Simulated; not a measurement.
# PbPu3, a composed functional: a self-consistent calculation at fixed positions

Program: an electronic-structure code (development build), plane waves with its own PAW datasets. The cell matches entry 1523091 of the Crystallography Open Database, at 1.028 times its volume per atom.

## Input

Lengths are in Å, energies in eV and positions fractional. Keys for the starting density, mixing and convergence are left out.

```yaml
crystal:
  lattice:
    - [4.78115081, 0.0, 0.0]
    - [0.0, 4.78115081, 0.0]
    - [0.0, 0.0, 4.78115081]
  atoms:
    - { symbol: Pb, position: [0.0, 0.0, 0.0] }
    - { symbol: Pu, position: [0.0, 0.5, 0.5] }
    - { symbol: Pu, position: [0.5, 0.0, 0.5] }
    - { symbol: Pu, position: [0.5, 0.5, 0.0] }
kpoints:
  mp_grid: { grid: [4, 4, 4], shift: [0.5, 0.5, 0.5] }
magnetization:
  spin_polarized: false
scf:
  occupations: { method: fermi_dirac }
  lower_state_search: "off"
hamiltonian:
  pseudopotentials: { kind: paw }
  xc: { exchange: slater, correlation: pbe }
basis:
  ecutwfc: 420
```

## Result

- Free energy: -55199.5580 eV per cell, -13799.8895 eV per atom (its zero depends on the PAW datasets)
- Energy extrapolated to zero smearing: -55198.9860 eV per cell
- Valence electrons: 62
- k-points at the start of the run: 4
- Spin: not polarised

Electrons near each atom are the smooth valence density's integral over a sphere (radii in Å: Pb 1.40, Pu 1.40). The spheres may overlap, only waves up to 11 Å⁻¹ are summed, and the values aren't ionic charges.

| Atom | Electrons |
|---|---|
| Pb 1 | 12.14 |
| Pu 2 | 13.23 |
| Pu 3 | 13.23 |
| Pu 4 | 13.23 |

Long-wave Fourier components of the smooth valence density, as the integral over the cell of the density times exp(-iG·r), in electrons:

| h k l | d, Å | Re | Im |
|---|---|---|---|
| 0 0 1 | 4.781 | -0.81 | 0.00 |
| 0 1 0 | 4.781 | -0.81 | 0.00 |
| 1 0 0 | 4.781 | -0.81 | 0.00 |
| 0 1 1 | 3.381 | -0.03 | 0.00 |
| 0 1 -1 | 3.381 | -0.03 | 0.00 |
| 1 0 1 | 3.381 | -0.03 | 0.00 |
| 1 0 -1 | 3.381 | -0.03 | 0.00 |
| 1 1 0 | 3.381 | -0.03 | 0.00 |
| 1 -1 0 | 3.381 | -0.03 | 0.00 |
| 1 1 1 | 2.760 | 26.2 | 0.00 |
| 1 1 -1 | 2.760 | 26.2 | 0.00 |
| 1 -1 1 | 2.760 | 26.2 | 0.00 |
| 1 -1 -1 | 2.760 | 26.2 | 0.00 |
| 0 0 2 | 2.391 | 20.8 | 0.00 |

This state isn't known to be the ground state.
